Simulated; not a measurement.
# H4La2B4, PBE: a self-consistent calculation at fixed positions

Program: an electronic-structure code (development build), plane waves with its own PAW datasets. The cell is a slab in vacuum. It was generated, and needn't be a real material.

## Input

Lengths are in Å, energies in eV and positions fractional. Keys for the starting density, mixing and convergence are left out.

```yaml
crystal:
  lattice:
    - [4.472756, 0.0, 0.0]
    - [0.083668, 6.890825, 0.0]
    - [0.0, 0.0, 16.163703]
  atoms:
    - { symbol: H, position: [0.128918, 0.06802, 0.072096] }
    - { symbol: H, position: [0.142377, 0.570808, 0.185973] }
    - { symbol: H, position: [0.908766, 0.412347, 0.058605] }
    - { symbol: H, position: [0.886239, 0.900348, 0.189736] }
    - { symbol: La, position: [0.004724, 0.749227, 0.054002] }
    - { symbol: La, position: [0.02579, 0.230693, 0.194031] }
    - { symbol: B, position: [0.480884, 0.086621, 0.064184] }
    - { symbol: B, position: [0.452758, 0.566352, 0.19021] }
    - { symbol: B, position: [0.518519, 0.43221, 0.054677] }
    - { symbol: B, position: [0.531041, 0.927917, 0.189747] }
kpoints:
  mp_grid: { grid: [4, 3, 1], shift: [0.0, 0.0, 0.0] }
magnetization:
  spin_polarized: false
scf:
  occupations: { method: fermi_dirac }
  lower_state_search: "off"
hamiltonian:
  pseudopotentials: { kind: paw }
  xc: pbe
basis:
  ecutwfc: 420
```

## Result

- Free energy: -13179.6100 eV per cell, -1317.9610 eV per atom (its zero depends on the PAW datasets)
- Energy extrapolated to zero smearing: -13179.5307 eV per cell
- Valence electrons: 38
- k-points at the start of the run: 7
- Spin: not polarised

Electrons near each atom are the smooth valence density's integral over a sphere (radii in Å: H 0.66, La 1.40, B 1.15). The spheres may overlap, only waves up to 11 Å⁻¹ are summed, and the values aren't ionic charges.

| Atom | Electrons |
|---|---|
| H 1 | 0.67 |
| H 2 | 0.70 |
| H 3 | 0.60 |
| H 4 | 0.64 |
| La 5 | 8.09 |
| La 6 | 8.10 |
| B 7 | 2.23 |
| B 8 | 2.31 |
| B 9 | 2.15 |
| B 10 | 2.23 |

Long-wave Fourier components of the smooth valence density, as its integral over the cell times exp(-iG·r), in electrons:

| h k l | d, Å | Re | Im |
|---|---|---|---|
| 0 0 1 | 16.164 | 23.7 | -23.6 |
| 0 0 2 | 8.082 | 0.10 | -22.1 |
| 0 1 0 | 6.891 | 0.74 | -0.12 |
| 0 1 1 | 6.339 | -3.05 | 1.95 |
| 0 1 -1 | 6.339 | 3.21 | 3.90 |
| 0 0 3 | 5.388 | -5.99 | -6.00 |
| 0 1 2 | 5.244 | -1.19 | 6.30 |
| 0 1 -2 | 5.244 | -0.78 | 7.75 |
| 1 0 0 | 4.472 | 6.73 | -1.69 |
| 1 0 1 | 4.311 | 2.94 | -4.97 |
| 1 0 -1 | 4.311 | 5.75 | 3.44 |
| 0 1 3 | 4.245 | 3.98 | 5.67 |
| 0 1 -3 | 4.245 | -6.19 | 5.26 |
| 0 0 4 | 4.041 | 2.73 | 0.13 |

This state isn't known to be the ground state.
